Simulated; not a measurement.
# Nb4B8Ni4, PBE: a self-consistent calculation at fixed positions

Program: an electronic-structure code (development build), plane waves with its own PAW datasets. The cell is disordered. It was generated, and needn't be a real material.

## Input

Lengths are in Å, energies in eV and positions fractional. Keys for the starting density, mixing and convergence are left out.

```yaml
crystal:
  lattice:
    - [5.219211, -0.092991, 0.688278]
    - [0.331471, 6.009418, -0.856456]
    - [0.51839, 0.719253, 5.211961]
  atoms:
    - { symbol: Nb, position: [0.624987, 0.30047, 0.855686] }
    - { symbol: Nb, position: [0.004271, 0.085853, 0.498329] }
    - { symbol: Nb, position: [0.203472, 0.773392, 0.072718] }
    - { symbol: Nb, position: [0.798069, 0.754562, 0.827185] }
    - { symbol: B, position: [0.474318, 0.583182, 0.650268] }
    - { symbol: B, position: [0.490481, 0.70816, 0.324937] }
    - { symbol: B, position: [0.166183, 0.740632, 0.510769] }
    - { symbol: B, position: [0.539078, 0.989681, 0.104679] }
    - { symbol: B, position: [0.929446, 0.481646, 0.060594] }
    - { symbol: B, position: [0.894488, 0.078546, 0.022365] }
    - { symbol: B, position: [0.796582, 0.830003, 0.314507] }
    - { symbol: B, position: [0.261419, 0.161403, 0.108046] }
    - { symbol: Ni, position: [0.270567, 0.439595, 0.327404] }
    - { symbol: Ni, position: [0.83602, 0.498125, 0.4513] }
    - { symbol: Ni, position: [0.438448, 0.913812, 0.641345] }
    - { symbol: Ni, position: [0.586627, 0.201257, 0.383388] }
kpoints:
  mp_grid: { grid: [4, 3, 4], shift: [0.5, 0.5, 0.0] }
magnetization:
  spin_polarized: false
scf:
  occupations: { method: fermi_dirac }
  lower_state_search: "off"
hamiltonian:
  pseudopotentials: { kind: paw }
  xc: pbe
basis:
  ecutwfc: 420
```

## Result

- Free energy: -42811.4011 eV per cell, -2675.7126 eV per atom (its zero depends on the PAW datasets)
- Energy extrapolated to zero smearing: -42811.2743 eV per cell
- Valence electrons: 148
- k-points at the start of the run: 24
- Spin: not polarised

Electrons near each atom are the smooth valence density's integral over a sphere (radii in Å: Nb 1.40, B 1.15, Ni 1.38). The spheres may overlap, only waves up to 11 Å⁻¹ are summed, and the values aren't ionic charges.

| Atom | Electrons |
|---|---|
| Nb 1 | 11.78 |
| Nb 2 | 11.77 |
| Nb 3 | 11.94 |
| Nb 4 | 11.92 |
| B 5 | 3.09 |
| B 6 | 3.38 |
| B 7 | 3.27 |
| B 8 | 3.32 |
| B 9 | 2.75 |
| B 10 | 2.91 |
| B 11 | 3.12 |
| B 12 | 3.07 |
| Ni 13 | 18.43 |
| Ni 14 | 18.55 |
| Ni 15 | 18.46 |
| Ni 16 | 18.29 |

Long-wave Fourier components of the smooth valence density, as its integral over the cell times exp(-iG·r), in electrons:

| h k l | d, Å | Re | Im |
|---|---|---|---|
| 0 1 0 | 6.078 | -3.25 | -3.11 |
| 0 0 1 | 5.153 | -32.9 | -11.1 |
| 1 0 0 | 5.131 | -14.9 | 7.35 |
| 1 0 1 | 4.127 | -9.58 | -11.9 |
| 1 1 0 | 3.957 | -1.94 | 6.35 |
| 0 1 -1 | 3.937 | 21.7 | -4.70 |
| 0 1 1 | 3.924 | -12.4 | 31.8 |
| 1 -1 0 | 3.886 | -22.0 | -13.7 |
| 1 1 1 | 3.434 | 30.4 | 5.44 |
| 1 -1 1 | 3.395 | 14.0 | -1.69 |
| 1 0 -1 | 3.287 | 17.5 | 0.66 |
| 0 2 0 | 3.039 | 3.28 | 11.7 |
| 1 1 -1 | 2.908 | -12.5 | 12.3 |
| 1 -1 -1 | 2.874 | 4.03 | 2.07 |

This state isn't known to be the ground state.
